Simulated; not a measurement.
# O8Al4Ca2, PBE: a self-consistent calculation at fixed positions

Program: an electronic-structure code (development build), plane waves with its own PAW datasets. The cell matches entry 1528679 of the Crystallography Open Database, at 1.021 times its volume per atom.

## Input

Lengths are in Å, energies in eV and positions fractional. Keys for the starting density, mixing and convergence are left out.

```yaml
crystal:
  lattice:
    - [5.593973, 0.0, 0.0]
    - [0.0, 3.788417, 0.0]
    - [-1.399339, 0.0, 6.96505]
  atoms:
    - { symbol: O, position: [0.6377, 0.25, 0.0746] }
    - { symbol: O, position: [0.3623, 0.75, 0.9254] }
    - { symbol: O, position: [0.1361, 0.25, 0.0713] }
    - { symbol: O, position: [0.8639, 0.75, 0.9287] }
    - { symbol: Al, position: [0.3434, 0.25, 0.8882] }
    - { symbol: Al, position: [0.6566, 0.75, 0.1118] }
    - { symbol: Ca, position: [0.7309, 0.25, 0.4273] }
    - { symbol: Ca, position: [0.2691, 0.75, 0.5727] }
    - { symbol: O, position: [0.5472, 0.25, 0.6968] }
    - { symbol: O, position: [0.4528, 0.75, 0.3032] }
    - { symbol: O, position: [0.0612, 0.25, 0.6934] }
    - { symbol: O, position: [0.9388, 0.75, 0.3066] }
    - { symbol: Al, position: [0.8454, 0.25, 0.871] }
    - { symbol: Al, position: [0.1546, 0.75, 0.129] }
kpoints:
  mp_grid: { grid: [4, 5, 3], shift: [0.5, 0.0, 0.5] }
magnetization:
  spin_polarized: false
scf:
  occupations: { method: fermi_dirac }
  lower_state_search: "off"
hamiltonian:
  pseudopotentials: { kind: paw }
  xc: pbe
basis:
  ecutwfc: 420
```

## Result

- Free energy: -10345.6543 eV per cell, -738.9753 eV per atom (its zero depends on the PAW datasets)
- Energy extrapolated to zero smearing: -10345.6543 eV per cell
- Valence electrons: 80
- k-points at the start of the run: 18
- Spin: not polarised

Electrons near each atom are the smooth valence density's integral over a sphere (radii in Å: O 0.95, Al 1.40, Ca 1.40). The spheres may overlap, only waves up to 11 Å⁻¹ are summed, and the values aren't ionic charges.

| Atom | Electrons |
|---|---|
| O 1 | 5.91 |
| O 2 | 5.91 |
| O 3 | 5.89 |
| O 4 | 5.89 |
| Al 5 | 3.99 |
| Al 6 | 3.99 |
| Ca 7 | 8.59 |
| Ca 8 | 8.59 |
| O 9 | 5.79 |
| O 10 | 5.79 |
| O 11 | 5.79 |
| O 12 | 5.79 |
| Al 13 | 3.66 |
| Al 14 | 3.66 |

Long-wave Fourier components of the smooth valence density, as the integral over the cell of the density times exp(-iG·r), in electrons:

| h k l | d, Å | Re | Im |
|---|---|---|---|
| 0 0 1 | 6.965 | 3.54 | 0.00 |
| 1 0 0 | 5.484 | -2.12 | 0.00 |
| 1 0 -1 | 4.792 | -5.90 | 0.00 |
| 1 0 1 | 3.947 | 8.34 | 0.00 |
| 0 0 2 | 3.482 | 4.49 | 0.00 |
| 0 1 1 | 3.328 | 6.14 | 0.00 |
| 0 1 -1 | 3.328 | -6.14 | 0.00 |
| 1 0 -2 | 3.243 | 9.59 | 0.00 |
| 1 1 0 | 3.117 | 10.9 | 0.00 |
| 1 -1 0 | 3.117 | -10.9 | 0.00 |
| 1 1 -1 | 2.972 | -10.3 | 0.00 |
| 1 -1 -1 | 2.972 | 10.3 | 0.00 |
| 2 0 -1 | 2.742 | 1.09 | 0.00 |
| 2 0 0 | 2.742 | 0.27 | 0.00 |

This state isn't known to be the ground state.
